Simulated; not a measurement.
# Fe4B4Gd2, PBE: a self-consistent calculation at fixed positions

Program: an electronic-structure code (development build), plane waves with its own PAW datasets. The cell is strained, with displaced atoms. It was generated, and needn't be a real material.

## Input

Lengths are in Å, energies in eV and positions fractional. Keys for the starting density, mixing and convergence are left out.

```yaml
crystal:
  lattice:
    - [-1.768402, 1.730681, 4.596839]
    - [3.485811, -0.023941, -0.010124]
    - [-0.047882, 6.805601, 0.025913]
  atoms:
    - { symbol: Fe, position: [0.467581, 0.217574, 0.656179] }
    - { symbol: Fe, position: [0.489813, 0.231565, 0.135631] }
    - { symbol: Fe, position: [0.510874, 0.785369, 0.870816] }
    - { symbol: Fe, position: [0.527585, 0.731245, 0.366223] }
    - { symbol: B, position: [0.727874, 0.387854, 0.334786] }
    - { symbol: B, position: [0.760325, 0.391942, 0.81131] }
    - { symbol: B, position: [0.26958, 0.631767, 0.177717] }
    - { symbol: B, position: [0.232626, 0.633027, 0.661451] }
    - { symbol: Gd, position: [0.0055, 0.980067, 0.001209] }
    - { symbol: Gd, position: [0.008184, 0.002115, 0.486312] }
kpoints:
  mp_grid: { grid: [4, 6, 3], shift: [0.5, 0.0, 0.5] }
magnetization:
  spin_polarized: false
scf:
  occupations: { method: fermi_dirac }
  lower_state_search: "off"
hamiltonian:
  pseudopotentials: { kind: paw }
  xc: pbe
basis:
  ecutwfc: 420
```

## Result

- Free energy: -37198.3880 eV per cell, -3719.8388 eV per atom (its zero depends on the PAW datasets)
- Energy extrapolated to zero smearing: -37197.6075 eV per cell
- Valence electrons: 112
- k-points at the start of the run: 36
- Spin: not polarised

Electrons near each atom are the smooth valence density's integral over a sphere (radii in Å: Fe 1.40, B 1.15, Gd 1.40). The spheres may overlap, only waves up to 11 Å⁻¹ are summed, and the values aren't ionic charges.

| Atom | Electrons |
|---|---|
| Fe 1 | 16.65 |
| Fe 2 | 16.71 |
| Fe 3 | 16.63 |
| Fe 4 | 16.83 |
| B 5 | 3.23 |
| B 6 | 3.02 |
| B 7 | 3.14 |
| B 8 | 3.04 |
| Gd 9 | 16.18 |
| Gd 10 | 16.20 |

Long-wave Fourier components of the smooth valence density, as its integral over the cell times exp(-iG·r), in electrons:

| h k l | d, Å | Re | Im |
|---|---|---|---|
| 0 0 1 | 6.364 | 1.30 | -0.57 |
| 1 0 0 | 4.585 | -26.8 | -1.55 |
| 1 0 1 | 4.565 | 0.46 | -1.00 |
| 1 -1 0 | 3.264 | 19.3 | -3.28 |
| 0 1 0 | 3.252 | 23.0 | 1.57 |
| 1 0 -1 | 3.219 | -3.82 | 1.19 |
| 1 0 2 | 3.198 | 19.3 | 0.22 |
| 0 0 2 | 3.182 | 10.5 | 2.47 |
| 1 -1 1 | 3.080 | -2.67 | -6.51 |
| 0 1 1 | 3.041 | 3.69 | 3.18 |
| 0 1 -1 | 2.769 | 1.13 | -2.44 |
| 1 -1 -1 | 2.756 | -4.47 | 2.78 |
| 1 -1 2 | 2.452 | -18.1 | 5.66 |
| 2 0 1 | 2.451 | -1.67 | 0.18 |

This state isn't known to be the ground state.
